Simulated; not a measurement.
# OBrH, PBE: a self-consistent calculation at fixed positions

Program: an electronic-structure code (development build), plane waves with its own PAW datasets. The system is an isolated atom, molecule or cluster in a periodic box.

## Input

Lengths are in Å, energies in eV and positions fractional. Keys for the starting density, mixing and convergence are left out.

```yaml
crystal:
  lattice:
    - [11.857564, 0.0, 0.0]
    - [0.0, 12.481641, 0.0]
    - [0.0, 0.0, 13.232941]
  atoms:
    - { symbol: O, position: [0.524447184, 0.510569452, 0.442210305] }
    - { symbol: Br, position: [0.486359978, 0.548224648, 0.573874174] }
    - { symbol: H, position: [0.475552816, 0.451775352, 0.426125826] }
kpoints:
  mp_grid: { grid: [1, 1, 1], shift: [0.0, 0.0, 0.0] }
magnetization:
  spin_polarized: false
scf:
  occupations: { method: gaussian, width: 0.0198 }
  lower_state_search: "off"
hamiltonian:
  pseudopotentials: { kind: paw }
  xc: pbe
basis:
  ecutwfc: 420
```

## Result

- Free energy: -3364.6930 eV per cell, -1121.5643 eV per atom (its zero depends on the PAW datasets)
- Energy extrapolated to zero smearing: -3364.6930 eV per cell
- Valence electrons: 14
- k-points at the start of the run: 1
- Spin: not polarised

Electrons near each atom are the smooth valence density's integral over a sphere (radii in Å: O 0.95, Br 1.40, H 0.66). The spheres may overlap, only waves up to 11 Å⁻¹ are summed, and the values aren't ionic charges.

| Atom | Electrons |
|---|---|
| O 1 | 5.76 |
| Br 2 | 6.14 |
| H 3 | 1.07 |

Long-wave Fourier components of the smooth valence density, as its integral over the cell times exp(-iG·r), in electrons:

| h k l | d, Å | Re | Im |
|---|---|---|---|
| 0 0 1 | 13.233 | -12.4 | 0.46 |
| 0 1 0 | 12.482 | -13.1 | 2.17 |
| 1 0 0 | 11.858 | -13.3 | 0.28 |
| 0 1 1 | 9.080 | 10.9 | -2.13 |
| 0 1 -1 | 9.080 | 12.4 | -1.64 |
| 1 0 1 | 8.831 | 12.3 | -0.65 |
| 1 0 -1 | 8.831 | 11.2 | 0.07 |
| 1 1 0 | 8.597 | 12.5 | -2.36 |
| 1 -1 0 | 8.597 | 12.4 | 1.71 |
| 1 1 1 | 7.209 | -10.9 | 2.34 |
| 1 1 -1 | 7.209 | -11.3 | 1.84 |
| 1 -1 1 | 7.209 | -12.2 | -1.37 |
| 1 -1 -1 | 7.209 | -9.78 | -1.53 |
| 0 0 2 | 6.617 | 8.24 | -0.26 |

This state isn't known to be the ground state.
